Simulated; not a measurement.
# Sb12Ir4, r2SCAN: a self-consistent calculation at fixed positions

Program: an electronic-structure code (development build), plane waves with its own PAW datasets. The cell matches entry 2310426 of the Crystallography Open Database, at 0.975 times its volume per atom.

## Input

Lengths are in Å, energies in eV and positions fractional. Keys for the starting density, mixing and convergence are left out.

```yaml
crystal:
  lattice:
    - [-4.58513466, 4.58513466, 4.58513466]
    - [4.58513466, -4.58513466, 4.58513466]
    - [4.58513466, 4.58513466, -4.58513466]
  atoms:
    - { symbol: Sb, position: [0.5, 0.157, 0.343] }
    - { symbol: Sb, position: [0.814, 0.157, 0.657] }
    - { symbol: Sb, position: [0.5, 0.843, 0.657] }
    - { symbol: Sb, position: [0.186, 0.843, 0.343] }
    - { symbol: Sb, position: [0.343, 0.5, 0.157] }
    - { symbol: Sb, position: [0.657, 0.814, 0.157] }
    - { symbol: Sb, position: [0.657, 0.5, 0.843] }
    - { symbol: Sb, position: [0.343, 0.186, 0.843] }
    - { symbol: Sb, position: [0.157, 0.343, 0.5] }
    - { symbol: Sb, position: [0.157, 0.657, 0.814] }
    - { symbol: Sb, position: [0.843, 0.657, 0.5] }
    - { symbol: Sb, position: [0.843, 0.343, 0.186] }
    - { symbol: Ir, position: [0.5, 0.5, 0.5] }
    - { symbol: Ir, position: [0.0, 0.0, 0.5] }
    - { symbol: Ir, position: [0.5, 0.0, 0.0] }
    - { symbol: Ir, position: [0.0, 0.5, 0.0] }
kpoints:
  mp_grid: { grid: [3, 3, 3], shift: [0.5, 0.5, 0.5] }
magnetization:
  spin_polarized: false
scf:
  occupations: { method: methfessel_paxton, width: 0.0396 }
  lower_state_search: "off"
hamiltonian:
  pseudopotentials: { kind: paw }
  xc: r2scan
basis:
  ecutwfc: 500
```

## Result

- Free energy: -125790.2355 eV per cell, -7861.8897 eV per atom (its zero depends on the PAW datasets)
- Energy extrapolated to zero smearing: -125790.2355 eV per cell
- Valence electrons: 248
- k-points at the start of the run: 4
- Spin: not polarised

Electrons near each atom are the smooth valence density's integral over a sphere (radii in Å: Sb 1.40, Ir 1.40). The spheres may overlap, only waves up to 11 Å⁻¹ are summed, and the values aren't ionic charges.

| Atom | Electrons |
|---|---|
| Sb 1 | 13.24 |
| Sb 2 | 13.24 |
| Sb 3 | 13.24 |
| Sb 4 | 13.24 |
| Sb 5 | 13.24 |
| Sb 6 | 13.24 |
| Sb 7 | 13.24 |
| Sb 8 | 13.24 |
| Sb 9 | 13.24 |
| Sb 10 | 13.24 |
| Sb 11 | 13.24 |
| Sb 12 | 13.24 |
| Ir 13 | 16.34 |
| Ir 14 | 16.34 |
| Ir 15 | 16.34 |
| Ir 16 | 16.34 |

Long-wave Fourier components of the smooth valence density, as its integral over the cell times exp(-iG·r), in electrons:

| h k l | d, Å | Re | Im |
|---|---|---|---|
| 0 0 1 | 6.484 | -15.9 | 0.00 |
| 0 1 0 | 6.484 | -15.9 | 0.00 |
| 0 1 -1 | 6.484 | -15.9 | 0.00 |
| 1 0 0 | 6.484 | -15.9 | 0.00 |
| 1 0 -1 | 6.484 | -15.9 | 0.00 |
| 1 -1 0 | 6.484 | -15.9 | 0.00 |
| 1 1 -1 | 4.585 | -43.8 | 0.00 |
| 1 -1 1 | 4.585 | -43.8 | 0.00 |
| 1 -1 -1 | 4.585 | -43.8 | 0.00 |
| 2 -1 -1 | 3.744 | -12.8 | 0.00 |
| 2 0 -1 | 3.744 | -12.8 | 0.00 |
| 2 -1 0 | 3.744 | -12.8 | 0.00 |
| 0 1 1 | 3.744 | -12.8 | 0.00 |
| 0 1 -2 | 3.744 | -12.8 | 0.00 |

This state isn't known to be the ground state.
